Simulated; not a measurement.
# S8Ge2Si2, PBE: a self-consistent calculation at fixed positions

Program: an electronic-structure code (development build), plane waves with its own PAW datasets. The cell is a slab in vacuum. It was generated, and needn't be a real material.

## Input

Lengths are in Å, energies in eV and positions fractional. Keys for the starting density, mixing and convergence are left out.

```yaml
crystal:
  lattice:
    - [5.436826, 0.0, 0.0]
    - [-0.111118, -5.392248, 0.0]
    - [0.0, 0.0, 20.167747]
  atoms:
    - { symbol: S, position: [0.487709, 0.444634, 0.019754] }
    - { symbol: S, position: [0.986059, 0.982194, 0.250158] }
    - { symbol: S, position: [0.4443, 0.908421, 0.142492] }
    - { symbol: S, position: [0.928546, 0.453972, 0.355427] }
    - { symbol: S, position: [0.870655, 0.952464, 0.03534] }
    - { symbol: S, position: [0.381188, 0.482515, 0.251556] }
    - { symbol: S, position: [0.930222, 0.52197, 0.136997] }
    - { symbol: S, position: [0.44984, 0.078977, 0.359298] }
    - { symbol: Ge, position: [0.188126, 0.189682, 0.083809] }
    - { symbol: Ge, position: [0.683855, 0.737192, 0.301581] }
    - { symbol: Si, position: [0.17923, 0.703857, 0.189303] }
    - { symbol: Si, position: [0.68549, 0.244884, 0.409822] }
kpoints:
  mp_grid: { grid: [4, 4, 1], shift: [0.0, 0.0, 0.0] }
magnetization:
  spin_polarized: false
scf:
  occupations: { method: fermi_dirac }
  lower_state_search: "off"
hamiltonian:
  pseudopotentials: { kind: paw }
  xc: pbe
basis:
  ecutwfc: 420
```

## Result

- Free energy: -17075.7674 eV per cell, -1422.9806 eV per atom (its zero depends on the PAW datasets)
- Energy extrapolated to zero smearing: -17075.6107 eV per cell
- Valence electrons: 84
- k-points at the start of the run: 10
- Spin: not polarised

Electrons near each atom are the smooth valence density's integral over a sphere (radii in Å: S 1.32, Ge 1.40, Si 1.40). The spheres may overlap, only waves up to 11 Å⁻¹ are summed, and the values aren't ionic charges.

| Atom | Electrons |
|---|---|
| S 1 | 4.93 |
| S 2 | 5.31 |
| S 3 | 5.41 |
| S 4 | 5.44 |
| S 5 | 4.98 |
| S 6 | 5.42 |
| S 7 | 5.42 |
| S 8 | 5.55 |
| Ge 9 | 12.76 |
| Ge 10 | 12.89 |
| Si 11 | 4.54 |
| Si 12 | 3.99 |

Long-wave Fourier components of the smooth valence density, as its integral over the cell times exp(-iG·r), in electrons:

| h k l | d, Å | Re | Im |
|---|---|---|---|
| 0 0 1 | 20.168 | 17.5 | -57.7 |
| 0 0 2 | 10.084 | -10.3 | -6.48 |
| 0 0 3 | 6.723 | 17.1 | -11.3 |
| 1 0 0 | 5.436 | -0.82 | 1.12 |
| 0 1 0 | 5.392 | 1.85 | 0.08 |
| 1 0 1 | 5.248 | 8.16 | -12.2 |
| 1 0 -1 | 5.248 | 2.83 | -13.8 |
| 0 1 1 | 5.209 | 9.80 | -6.81 |
| 0 1 -1 | 5.209 | -2.99 | -6.11 |
| 0 0 4 | 5.042 | -4.98 | -23.5 |
| 1 0 2 | 4.785 | -15.5 | -15.1 |
| 1 0 -2 | 4.785 | 20.2 | 2.01 |
| 0 1 2 | 4.755 | -3.18 | -21.5 |
| 0 1 -2 | 4.755 | 9.72 | -13.1 |

This state isn't known to be the ground state.
